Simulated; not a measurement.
# Al2K2O4, LDA: a self-consistent calculation at fixed positions

Program: an electronic-structure code (development build), plane waves with its own PAW datasets. The cell matches entry 2105208 of the Crystallography Open Database, at 1.019 times its volume per atom.

## Input

Lengths are in Å, energies in eV and positions fractional. Keys for the starting density, mixing and convergence are left out.

```yaml
crystal:
  lattice:
    - [0.0, 3.940747, 3.940747]
    - [3.940747, 0.0, 3.940747]
    - [3.940747, 3.940747, 0.0]
  atoms:
    - { symbol: Al, position: [0.125, 0.125, 0.125] }
    - { symbol: Al, position: [0.875, 0.875, 0.875] }
    - { symbol: K, position: [0.375, 0.375, 0.375] }
    - { symbol: K, position: [0.625, 0.625, 0.625] }
    - { symbol: O, position: [0.0, 0.0, 0.0] }
    - { symbol: O, position: [0.5, 0.0, 0.0] }
    - { symbol: O, position: [0.0, 0.0, 0.5] }
    - { symbol: O, position: [0.0, 0.5, 0.0] }
kpoints:
  mp_grid: { grid: [4, 4, 4], shift: [0.0, 0.0, 0.0] }
magnetization:
  spin_polarized: false
scf:
  occupations: { method: fermi_dirac, width: 0.0648 }
  lower_state_search: "off"
hamiltonian:
  pseudopotentials: { kind: paw }
  xc: lda
total_charge: -1
basis:
  ecutwfc: 420
```

## Result

- Free energy: -6241.1213 eV per cell, -780.1402 eV per atom (its zero depends on the PAW datasets)
- Energy extrapolated to zero smearing: -6241.1074 eV per cell
- Valence electrons: 49
- k-points at the start of the run: 8
- Spin: not polarised

Electrons near each atom are the smooth valence density's integral over a sphere (radii in Å: Al 1.40, K 1.40, O 0.95). The spheres may overlap, only waves up to 11 Å⁻¹ are summed, and the values aren't ionic charges.

| Atom | Electrons |
|---|---|
| Al 1 | 5.27 |
| Al 2 | 5.27 |
| K 3 | 7.89 |
| K 4 | 7.89 |
| O 5 | 5.85 |
| O 6 | 5.85 |
| O 7 | 5.85 |
| O 8 | 5.85 |

Long-wave Fourier components of the smooth valence density, as its integral over the cell times exp(-iG·r), in electrons:

| h k l | d, Å | Re | Im |
|---|---|---|---|
| 0 1 0 | 4.550 | 3.45 | 0.00 |
| 1 0 0 | 4.550 | 3.45 | 0.00 |
| 0 0 1 | 4.550 | 3.45 | 0.00 |
| 1 1 1 | 4.550 | -3.45 | 0.00 |
| 1 -1 0 | 2.787 | 9.91 | 0.00 |
| 0 1 -1 | 2.787 | 9.91 | 0.00 |
| 1 0 -1 | 2.787 | 9.91 | 0.00 |
| 1 2 1 | 2.787 | -9.91 | 0.00 |
| 2 1 1 | 2.787 | -9.91 | 0.00 |
| 1 1 2 | 2.787 | -9.91 | 0.00 |
| 0 2 1 | 2.376 | 12.9 | 0.00 |
| 1 2 0 | 2.376 | 12.9 | 0.00 |
| 1 -1 1 | 2.376 | -12.9 | 0.00 |
| 1 -1 -1 | 2.376 | -12.9 | 0.00 |

This state isn't known to be the ground state.
